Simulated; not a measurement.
# NiCe, a composed functional: a self-consistent calculation at fixed positions

Program: an electronic-structure code (development build), plane waves with its own PAW datasets. The cell is a known structure type with other elements put in, then strained and with its atoms displaced. It was generated, and needn't be a real material.

## Input

Lengths are in Å, energies in eV and positions fractional. Keys for the starting density, mixing and convergence are left out.

```yaml
crystal:
  lattice:
    - [3.264012, -0.039174, 0.076147]
    - [-0.039174, 3.492356, -0.049195]
    - [0.076147, -0.049195, 3.623266]
  atoms:
    - { symbol: Ni, position: [0.90438, 0.049942, 0.92486] }
    - { symbol: Ce, position: [0.560757, 0.518276, 0.527268] }
kpoints:
  mp_grid: { grid: [6, 5, 5], shift: [0.0, 0.5, 0.0] }
magnetization:
  spin_polarized: false
scf:
  occupations: { method: fermi_dirac }
  lower_state_search: "off"
hamiltonian:
  pseudopotentials: { kind: paw }
  xc:
    exchange: { pbe: { weight: 1.0, kappa: 0.701, mu: 0.241 } }
    correlation: { pbe: { weight: 1.0, beta: 0.0352 } }
basis:
  ecutwfc: 420
```

## Result

- Free energy: -12467.8336 eV per cell, -6233.9168 eV per atom (its zero depends on the PAW datasets)
- Energy extrapolated to zero smearing: -12467.7502 eV per cell
- Valence electrons: 30
- k-points at the start of the run: 76
- Spin: not polarised

Electrons near each atom are the smooth valence density's integral over a sphere (radii in Å: Ni 1.38, Ce 1.40). The spheres may overlap, only waves up to 11 Å⁻¹ are summed, and the values aren't ionic charges.

| Atom | Electrons |
|---|---|
| Ni 1 | 17.73 |
| Ce 2 | 9.59 |

Long-wave Fourier components of the smooth valence density, as its integral over the cell times exp(-iG·r), in electrons:

| h k l | d, Å | Re | Im |
|---|---|---|---|
| 0 0 1 | 3.619 | 7.22 | 7.81 |
| 0 1 0 | 3.491 | 8.17 | -3.86 |
| 1 0 0 | 3.261 | 6.85 | 10.0 |
| 0 1 -1 | 2.547 | 12.1 | -8.63 |
| 0 1 1 | 2.479 | 15.1 | 1.07 |
| 1 0 1 | 2.477 | 8.39 | 9.16 |
| 1 -1 0 | 2.410 | 10.1 | 8.78 |
| 1 0 -1 | 2.372 | 14.5 | 0.94 |
| 1 1 0 | 2.357 | 13.7 | 2.07 |
| 1 -1 1 | 2.055 | 0.30 | 11.2 |
| 1 1 1 | 1.987 | 6.30 | 8.09 |
| 1 1 -1 | 1.963 | 8.74 | -1.43 |
| 1 -1 -1 | 1.960 | 7.85 | 4.52 |
| 0 0 2 | 1.810 | 6.33 | 7.47 |

This state isn't known to be the ground state.
